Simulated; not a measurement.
# Mg2Na2As2, a composed functional: a self-consistent calculation at fixed positions

Program: an electronic-structure code (development build), plane waves with its own PAW datasets. The cell is strained, with displaced atoms. It was generated, and needn't be a real material.

## Input

Lengths are in Å, energies in eV and positions fractional. Keys for the starting density, mixing and convergence are left out.

```yaml
crystal:
  lattice:
    - [4.626197, -0.011464, -0.199916]
    - [-0.011464, 4.324648, -0.052757]
    - [-0.322705, -0.08516, 7.373734]
  atoms:
    - { symbol: Mg, position: [0.002307, 0.970643, 0.026625] }
    - { symbol: Mg, position: [0.49292, 0.4539, 0.985994] }
    - { symbol: Na, position: [0.510814, 0.973692, 0.67158] }
    - { symbol: Na, position: [0.978475, 0.496769, 0.348898] }
    - { symbol: As, position: [0.497542, 0.002808, 0.220173] }
    - { symbol: As, position: [0.995297, 0.496213, 0.797119] }
kpoints:
  mp_grid: { grid: [2, 3, 2], shift: [0, 0, 0] }
magnetization:
  spin_polarized: false
scf:
  occupations: { method: fermi_dirac }
hamiltonian:
  pseudopotentials: { kind: paw }
  xc: { exchange: pbe, correlation: pbe, exx: { coeff: 0.096 } }
basis:
  ecutwfc: 420
```

## Result

The hybrid ran on the mesh above. Its free energy and density were then corrected to a 4×4×3 mesh, by adding the change that a PBE run showed between the two meshes.

- Free energy: -16537.7044 eV per cell, -2756.2841 eV per atom (its zero depends on the PAW datasets)
- Valence electrons: 68
- k-points at the start of the run: 8
- Spin: not polarised

Electrons near each atom are the smooth valence density's integral over a sphere (radii in Å: Mg 1.40, Na 1.40, As 1.40). The spheres may overlap, only waves up to 11 Å⁻¹ are summed, and the values aren't ionic charges.

| Atom | Electrons |
|---|---|
| Mg 1 | 9.00 |
| Mg 2 | 9.00 |
| Na 3 | 8.21 |
| Na 4 | 8.20 |
| As 5 | 14.08 |
| As 6 | 14.10 |

Long-wave Fourier components of the smooth valence density, as the integral over the cell of the density times exp(-iG·r), in electrons:

| h k l | d, Å | Re | Im |
|---|---|---|---|
| 0 0 1 | 7.351 | 16.2 | -0.53 |
| 1 0 0 | 4.613 | -0.05 | 1.28 |
| 0 1 0 | 4.324 | 0.10 | -0.28 |
| 1 0 -1 | 4.070 | 0.57 | -10.2 |
| 0 1 -1 | 3.767 | 0.41 | 10.9 |
| 1 0 1 | 3.763 | 0.26 | 7.18 |
| 0 1 1 | 3.688 | -0.94 | -13.4 |
| 0 0 2 | 3.676 | -11.6 | 1.82 |
| 1 -1 0 | 3.165 | -20.1 | -2.82 |
| 1 1 0 | 3.144 | -20.3 | 1.36 |
| 1 0 -2 | 3.005 | 2.97 | -18.7 |
| 1 1 -1 | 2.975 | 15.3 | 5.03 |
| 1 -1 -1 | 2.953 | 18.0 | -2.82 |
| 1 -1 1 | 2.864 | 13.2 | -4.01 |

This state isn't known to be the ground state.
